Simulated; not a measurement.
# Ni2LiSn, r2SCAN0: a self-consistent calculation at fixed positions

Program: an electronic-structure code (development build), plane waves with its own PAW datasets. The cell matches entry 7222889 of the Crystallography Open Database, at 1.041 times its volume per atom.

## Input

Lengths are in Å, energies in eV and positions fractional. Keys for the starting density, mixing and convergence are left out.

```yaml
crystal:
  lattice:
    - [0.0, 3.021666, 3.021666]
    - [3.021666, 0.0, 3.021666]
    - [3.021666, 3.021666, 0.0]
  atoms:
    - { symbol: Ni, position: [0.25, 0.25, 0.25] }
    - { symbol: Ni, position: [0.75, 0.75, 0.75] }
    - { symbol: Li, position: [0.5, 0.5, 0.5] }
    - { symbol: Sn, position: [0.0, 0.0, 0.0] }
kpoints:
  mp_grid: { grid: [3, 3, 3], shift: [0, 0, 0] }
magnetization:
  spin_polarized: false
scf:
  occupations: { method: fermi_dirac }
hamiltonian:
  pseudopotentials: { kind: paw }
  xc: r2scan0
basis:
  ecutwfc: 500
```

## Result

The hybrid ran on the mesh above. Its free energy and density were then corrected to a 5×5×5 mesh, by adding the change that an r2SCAN run showed between the two meshes.

- Free energy: -17928.9445 eV per cell, -4482.2361 eV per atom (its zero depends on the PAW datasets)
- Valence electrons: 53
- k-points at the start of the run: 4
- Spin: not polarised

Electrons near each atom are the smooth valence density's integral over a sphere (radii in Å: Ni 1.38, Li 1.40, Sn 1.40). The spheres may overlap, only waves up to 11 Å⁻¹ are summed, and the values aren't ionic charges.

| Atom | Electrons |
|---|---|
| Ni 1 | 17.67 |
| Ni 2 | 17.67 |
| Li 3 | 3.12 |
| Sn 4 | 12.52 |

Long-wave Fourier components of the smooth valence density, as its integral over the cell times exp(-iG·r), in electrons:

| h k l | d, Å | Re | Im |
|---|---|---|---|
| 1 1 1 | 3.489 | 7.11 | 0.00 |
| 0 0 1 | 3.489 | 7.11 | 0.00 |
| 0 1 0 | 3.489 | 7.11 | 0.00 |
| 1 0 0 | 3.489 | 7.11 | 0.00 |
| 0 1 1 | 3.022 | -17.4 | 0.00 |
| 1 0 1 | 3.022 | -17.4 | 0.00 |
| 1 1 0 | 3.022 | -17.4 | 0.00 |
| 1 1 2 | 2.137 | 29.5 | 0.00 |
| 1 -1 0 | 2.137 | 29.5 | 0.00 |
| 0 1 -1 | 2.137 | 29.5 | 0.00 |
| 1 0 -1 | 2.137 | 29.5 | 0.00 |
| 1 2 1 | 2.137 | 29.5 | 0.00 |
| 2 1 1 | 2.137 | 29.5 | 0.00 |
| 1 -1 1 | 1.822 | 3.16 | 0.00 |

This state isn't known to be the ground state.
